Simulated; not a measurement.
# B2Lu, PBE: a self-consistent calculation at fixed positions

Program: an electronic-structure code (development build), plane waves with its own PAW datasets. The cell is strained, with displaced atoms. It was generated, and needn't be a real material.

## Input

Lengths are in Å, energies in eV and positions fractional. Keys for the starting density, mixing and convergence are left out.

```yaml
crystal:
  lattice:
    - [3.298649, 0.062801, -0.021205]
    - [-1.594938, 2.805679, 0.020673]
    - [-0.024224, 0.013284, 3.734696]
  atoms:
    - { symbol: B, position: [0.380328, 0.637508, 0.491769] }
    - { symbol: B, position: [0.699377, 0.381703, 0.503543] }
    - { symbol: Lu, position: [0.988878, 0.054857, 0.964769] }
kpoints:
  mp_grid: { grid: [6, 6, 5], shift: [0.5, 0.5, 0.5] }
magnetization:
  spin_polarized: false
scf:
  occupations: { method: fermi_dirac }
  lower_state_search: "off"
hamiltonian:
  pseudopotentials: { kind: paw }
  xc: pbe
basis:
  ecutwfc: 420
```

## Result

- Free energy: -15045.5078 eV per cell, -5015.1693 eV per atom (its zero depends on the PAW datasets)
- Energy extrapolated to zero smearing: -15045.4877 eV per cell
- Valence electrons: 31
- k-points at the start of the run: 90
- Spin: not polarised

Electrons near each atom are the smooth valence density's integral over a sphere (radii in Å: B 1.15, Lu 1.40). The spheres may overlap, only waves up to 11 Å⁻¹ are summed, and the values aren't ionic charges.

| Atom | Electrons |
|---|---|
| B 1 | 3.09 |
| B 2 | 3.08 |
| Lu 3 | 23.20 |

Long-wave Fourier components of the smooth valence density, as the integral over the cell of the density times exp(-iG·r), in electrons:

| h k l | d, Å | Re | Im |
|---|---|---|---|
| 0 0 1 | 3.734 | 15.1 | 4.21 |
| 1 0 0 | 2.899 | 15.4 | 1.55 |
| 0 1 0 | 2.836 | 13.8 | -5.52 |
| 1 -1 0 | 2.804 | 14.6 | 6.78 |
| 1 0 -1 | 2.298 | 15.0 | -2.41 |
| 1 0 1 | 2.281 | 14.4 | 3.85 |
| 0 1 1 | 2.266 | 15.1 | -1.78 |
| 1 -1 -1 | 2.258 | 14.0 | 2.65 |
| 0 1 -1 | 2.250 | 12.9 | -7.55 |
| 1 -1 1 | 2.226 | 11.5 | 8.14 |
| 0 0 2 | 1.867 | 11.1 | 4.94 |
| 1 1 0 | 1.668 | 10.0 | -2.84 |
| 2 -1 0 | 1.648 | 8.88 | 4.54 |
| 1 -2 0 | 1.613 | 7.05 | 6.57 |

This state isn't known to be the ground state.
